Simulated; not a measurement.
# Ta2O4, a composed functional: a self-consistent calculation at fixed positions

Program: an electronic-structure code (development build), plane waves with its own PAW datasets. The cell is disordered. It was generated, and needn't be a real material.

## Input

Lengths are in Å, energies in eV and positions fractional. Keys for the starting density, mixing and convergence are left out.

```yaml
crystal:
  lattice:
    - [4.289415, 0.317934, 0.200232]
    - [-0.386135, 4.267974, -0.964034]
    - [0.551926, -0.097559, 3.374048]
  atoms:
    - { symbol: Ta, position: [0.701142, 0.010171, 0.097328] }
    - { symbol: Ta, position: [0.104048, 0.428082, 0.644677] }
    - { symbol: O, position: [0.218118, 0.105327, 0.007665] }
    - { symbol: O, position: [0.070057, 0.901352, 0.510954] }
    - { symbol: O, position: [0.715642, 0.624407, 0.428189] }
    - { symbol: O, position: [0.405513, 0.847164, 0.618213] }
kpoints:
  mp_grid: { grid: [4, 4, 6], shift: [0.5, 0.5, 0.0] }
magnetization:
  spin_polarized: false
scf:
  occupations: { method: fermi_dirac }
  lower_state_search: "off"
hamiltonian:
  pseudopotentials: { kind: paw }
  xc: { exchange: slater, correlation: pbe }
basis:
  ecutwfc: 420
```

## Result

- Free energy: -21374.7792 eV per cell, -3562.4632 eV per atom (its zero depends on the PAW datasets)
- Energy extrapolated to zero smearing: -21374.7184 eV per cell
- Valence electrons: 50
- k-points at the start of the run: 48
- Spin: not polarised

Electrons near each atom are the smooth valence density's integral over a sphere (radii in Å: Ta 1.40, O 0.95). The spheres may overlap, only waves up to 11 Å⁻¹ are summed, and the values aren't ionic charges.

| Atom | Electrons |
|---|---|
| Ta 1 | 11.26 |
| Ta 2 | 11.24 |
| O 3 | 5.75 |
| O 4 | 5.72 |
| O 5 | 5.60 |
| O 6 | 5.81 |

Long-wave Fourier components of the smooth valence density, as the integral over the cell of the density times exp(-iG·r), in electrons:

| h k l | d, Å | Re | Im |
|---|---|---|---|
| 0 1 0 | 4.242 | 8.23 | 2.95 |
| 1 0 0 | 4.213 | 4.79 | -1.79 |
| 0 0 1 | 3.234 | -5.89 | 2.62 |
| 1 1 0 | 3.033 | -7.98 | -3.39 |
| 0 1 -1 | 2.969 | 8.94 | -3.77 |
| 1 -1 0 | 2.948 | -0.11 | 4.21 |
| 1 0 1 | 2.864 | 5.33 | 6.02 |
| 1 -1 1 | 2.645 | -2.03 | -1.84 |
| 1 0 -1 | 2.344 | -10.4 | -0.52 |
| 0 1 1 | 2.301 | 7.13 | -10.7 |
| 1 1 -1 | 2.255 | -3.95 | 5.92 |
| 1 1 1 | 2.172 | 0.93 | 2.42 |
| 0 2 0 | 2.121 | 6.88 | 2.28 |
| 2 0 0 | 2.107 | -4.68 | -7.95 |

This state isn't known to be the ground state.
